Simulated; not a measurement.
# Ge2La2Co2, r2SCAN: a self-consistent calculation at fixed positions

Program: an electronic-structure code (development build), plane waves with its own PAW datasets. The cell is a known structure type with other elements put in, then strained and with its atoms displaced. It was generated, and needn't be a real material.

## Input

Lengths are in Å, energies in eV and positions fractional. Keys for the starting density, mixing and convergence are left out.

```yaml
crystal:
  lattice:
    - [4.339049, 0.015557, -0.015902]
    - [0.015557, 4.318768, 0.038693]
    - [-0.026062, 0.063413, 7.147993]
  atoms:
    - { symbol: Ge, position: [0.000286, 0.490913, 0.818679] }
    - { symbol: Ge, position: [0.47117, 0.987655, 0.193988] }
    - { symbol: La, position: [0.017307, 0.517236, 0.312749] }
    - { symbol: La, position: [0.499495, 0.981935, 0.685959] }
    - { symbol: Co, position: [0.01288, 0.007481, 0.982786] }
    - { symbol: Co, position: [0.515869, 0.490263, 0.985334] }
kpoints:
  mp_grid: { grid: [4, 4, 3], shift: [0.5, 0.0, 0.5] }
magnetization:
  spin_polarized: false
scf:
  occupations: { method: fermi_dirac }
  lower_state_search: "off"
hamiltonian:
  pseudopotentials: { kind: paw }
  xc: r2scan
basis:
  ecutwfc: 500
```

## Result

- Free energy: -31400.8523 eV per cell, -5233.4754 eV per atom (its zero depends on the PAW datasets)
- Energy extrapolated to zero smearing: -31400.7615 eV per cell
- Valence electrons: 84
- k-points at the start of the run: 24
- Spin: not polarised

Electrons near each atom are the smooth valence density's integral over a sphere (radii in Å: Ge 1.40, La 1.40, Co 1.39). The spheres may overlap, only waves up to 11 Å⁻¹ are summed, and the values aren't ionic charges.

| Atom | Electrons |
|---|---|
| Ge 1 | 13.18 |
| Ge 2 | 13.02 |
| La 3 | 8.21 |
| La 4 | 8.23 |
| Co 5 | 16.65 |
| Co 6 | 16.63 |

Long-wave Fourier components of the smooth valence density, as the integral over the cell of the density times exp(-iG·r), in electrons:

| h k l | d, Å | Re | Im |
|---|---|---|---|
| 0 0 1 | 7.147 | 35.0 | 2.80 |
| 1 0 0 | 4.339 | 0.15 | -2.56 |
| 0 1 0 | 4.318 | 0.02 | 0.10 |
| 0 1 1 | 3.725 | 0.63 | -11.7 |
| 1 0 -1 | 3.721 | 3.28 | -10.3 |
| 1 0 1 | 3.697 | -1.45 | 9.94 |
| 0 1 -1 | 3.667 | -2.32 | 7.92 |
| 0 0 2 | 3.574 | 4.09 | 6.60 |
| 1 1 0 | 3.072 | -1.95 | -4.83 |
| 1 -1 0 | 3.050 | -2.30 | -2.48 |
| 1 1 1 | 2.830 | 19.6 | -0.83 |
| 1 -1 -1 | 2.823 | 21.5 | -5.33 |
| 1 1 -1 | 2.815 | 20.5 | -5.57 |
| 1 -1 1 | 2.787 | 18.2 | 0.08 |

This state isn't known to be the ground state. Spin polarisation was switched off, and a magnetic state may lie much lower.
